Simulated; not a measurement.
# O6PrCs2Li, PBE +U: a self-consistent calculation at fixed positions

Program: an electronic-structure code (development build), plane waves with its own PAW datasets. The cell is a known structure type with other elements put in, at an estimated volume. It was generated, and needn't be a real material.

## Input

Lengths are in Å, energies in eV and positions fractional. Keys for the starting density, mixing and convergence are left out.

```yaml
crystal:
  lattice:
    - [0.0, 4.30494205, 4.30494205]
    - [4.30494205, 0.0, 4.30494205]
    - [4.30494205, 4.30494205, 0.0]
  atoms:
    - { symbol: O, position: [0.75, 0.25, 0.25] }
    - { symbol: O, position: [0.25, 0.75, 0.25] }
    - { symbol: O, position: [0.25, 0.75, 0.75] }
    - { symbol: O, position: [0.75, 0.25, 0.75] }
    - { symbol: O, position: [0.25, 0.25, 0.75] }
    - { symbol: O, position: [0.75, 0.75, 0.25] }
    - { symbol: Pr, position: [0.0, 0.0, 0.0], spin: 2.0 }
    - { symbol: Cs, position: [0.25, 0.25, 0.25] }
    - { symbol: Cs, position: [0.75, 0.75, 0.75] }
    - { symbol: Li, position: [0.5, 0.5, 0.5] }
kpoints:
  mp_grid: { grid: [4, 4, 4], shift: [0.0, 0.0, 0.0] }
magnetization:
  spin_polarized: true
scf:
  occupations: { method: fermi_dirac }
hamiltonian:
  pseudopotentials: { kind: paw }
  xc: pbe
  hubbard:
    projectors: all-electron-ortho-atomic
    sites: [{ species: Pr, l: f, u_eff: 5.75 }]
basis:
  ecutwfc: 420
```

## Result

- Free energy: -21879.2712 eV per cell, -2187.9271 eV per atom (its zero depends on the PAW datasets)
- Energy extrapolated to zero smearing: -21879.1578 eV per cell
- Valence electrons: 70
- k-points at the start of the run: 36 (the crystal's symmetry wasn't imposed)
- Spin: collinear
- Total spin moment of the cell: about -4.0 μB

Electrons near each atom are the smooth valence density's integral over a sphere (radii in Å: O 0.95, Pr 1.40, Cs 1.40, Li 1.40). The spheres may overlap, only waves up to 11 Å⁻¹ are summed, and the values aren't ionic charges. The spin moments are the program's own, from other spheres that don't overlap.

| Atom | Electrons | Spin moment, μB |
|---|---|---|
| O 1 | 5.46 | -0.80 |
| O 2 | 5.45 | -0.81 |
| O 3 | 5.46 | -0.80 |
| O 4 | 5.45 | -0.81 |
| O 5 | 5.46 | -0.80 |
| O 6 | 5.46 | -0.80 |
| Pr 7 | 10.93 | 1.17 |
| Cs 8 | 6.74 | -0.05 |
| Cs 9 | 6.74 | -0.05 |
| Li 10 | 3.04 | -0.01 |

Eigenvalues of the Hubbard occupation matrices (spin up; spin down):

- Pr 7 4f: 0.00 0.04 0.04 0.04 0.10 0.72 0.72; 0.00 0.02 0.02 0.02 0.06 0.06 0.07

Long-wave Fourier components of the smooth valence density, as its integral over the cell times exp(-iG·r), in electrons:

| h k l | d, Å | Re | Im |
|---|---|---|---|
| 0 0 1 | 4.971 | 6.73 | 0.00 |
| 0 1 0 | 4.971 | 6.73 | 0.00 |
| 1 0 0 | 4.971 | 6.73 | 0.00 |
| 1 1 1 | 4.971 | 6.73 | 0.00 |
| 0 1 1 | 4.305 | 10.6 | 0.00 |
| 1 0 1 | 4.305 | 10.6 | 0.00 |
| 1 1 0 | 4.305 | 10.6 | 0.00 |
| 1 -1 0 | 3.044 | 4.73 | 0.00 |
| 1 2 1 | 3.044 | 4.72 | 0.00 |
| 2 1 1 | 3.044 | 4.73 | 0.00 |
| 0 1 -1 | 3.044 | 4.73 | 0.00 |
| 1 0 -1 | 3.044 | 4.72 | 0.00 |
| 1 1 2 | 3.044 | 4.73 | 0.00 |
| 0 2 1 | 2.596 | 2.65 | 0.00 |

This state isn't known to be the ground state. An open f shell has many self-consistent states, and a run often ends in a higher one.
